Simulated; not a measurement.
# Ni2, PBE: a self-consistent calculation at fixed positions

Program: an electronic-structure code (development build), plane waves with its own PAW datasets. The cell is a known structure type with other elements put in, at an estimated volume. It was generated, and needn't be a real material.

## Input

Lengths are in Å, energies in eV and positions fractional. Keys for the starting density, mixing and convergence are left out.

```yaml
crystal:
  lattice:
    - [2.473609, 0.0, 0.0]
    - [-1.236804, 2.14221, 0.0]
    - [0.0, 0.0, 4.600727]
  atoms:
    - { symbol: Ni, position: [0.33333, 0.66667, 0.25] }
    - { symbol: Ni, position: [0.66666, 0.33333, 0.75] }
kpoints:
  mp_grid: { grid: [8, 8, 4], shift: [0.0, 0.0, 0.5] }
magnetization:
  spin_polarized: false
scf:
  occupations: { method: fermi_dirac }
  lower_state_search: "off"
hamiltonian:
  pseudopotentials: { kind: paw }
  xc: pbe
basis:
  ecutwfc: 420
```

## Result

- Free energy: -11679.1005 eV per cell, -5839.5502 eV per atom (its zero depends on the PAW datasets)
- Energy extrapolated to zero smearing: -11679.0034 eV per cell
- Valence electrons: 36
- k-points at the start of the run: 20
- Spin: not polarised

Electrons near each atom are the smooth valence density's integral over a sphere (radii in Å: Ni 1.38). The spheres may overlap, only waves up to 11 Å⁻¹ are summed, and the values aren't ionic charges.

| Atom | Electrons |
|---|---|
| Ni 1 | 17.68 |
| Ni 2 | 17.68 |

Long-wave Fourier components of the smooth valence density, as its integral over the cell times exp(-iG·r), in electrons:

| h k l | d, Å | Re | Im |
|---|---|---|---|
| 0 0 2 | 2.300 | -23.2 | 0.00 |
| 0 1 0 | 2.142 | -11.0 | 0.00 |
| 1 -1 0 | 2.142 | -11.0 | 0.00 |
| 1 0 0 | 2.142 | -11.0 | 0.00 |
| 0 1 1 | 1.942 | 17.6 | 0.00 |
| 0 1 -1 | 1.942 | -17.6 | 0.00 |
| 1 -1 1 | 1.942 | 17.6 | 0.00 |
| 1 -1 -1 | 1.942 | -17.6 | 0.00 |
| 1 0 1 | 1.942 | -17.6 | 0.00 |
| 1 0 -1 | 1.942 | 17.6 | 0.00 |
| 0 1 2 | 1.568 | 8.26 | 0.00 |
| 0 1 -2 | 1.568 | 8.26 | 0.00 |
| 1 0 2 | 1.568 | 8.26 | 0.00 |
| 1 0 -2 | 1.568 | 8.26 | 0.00 |

This state isn't known to be the ground state.
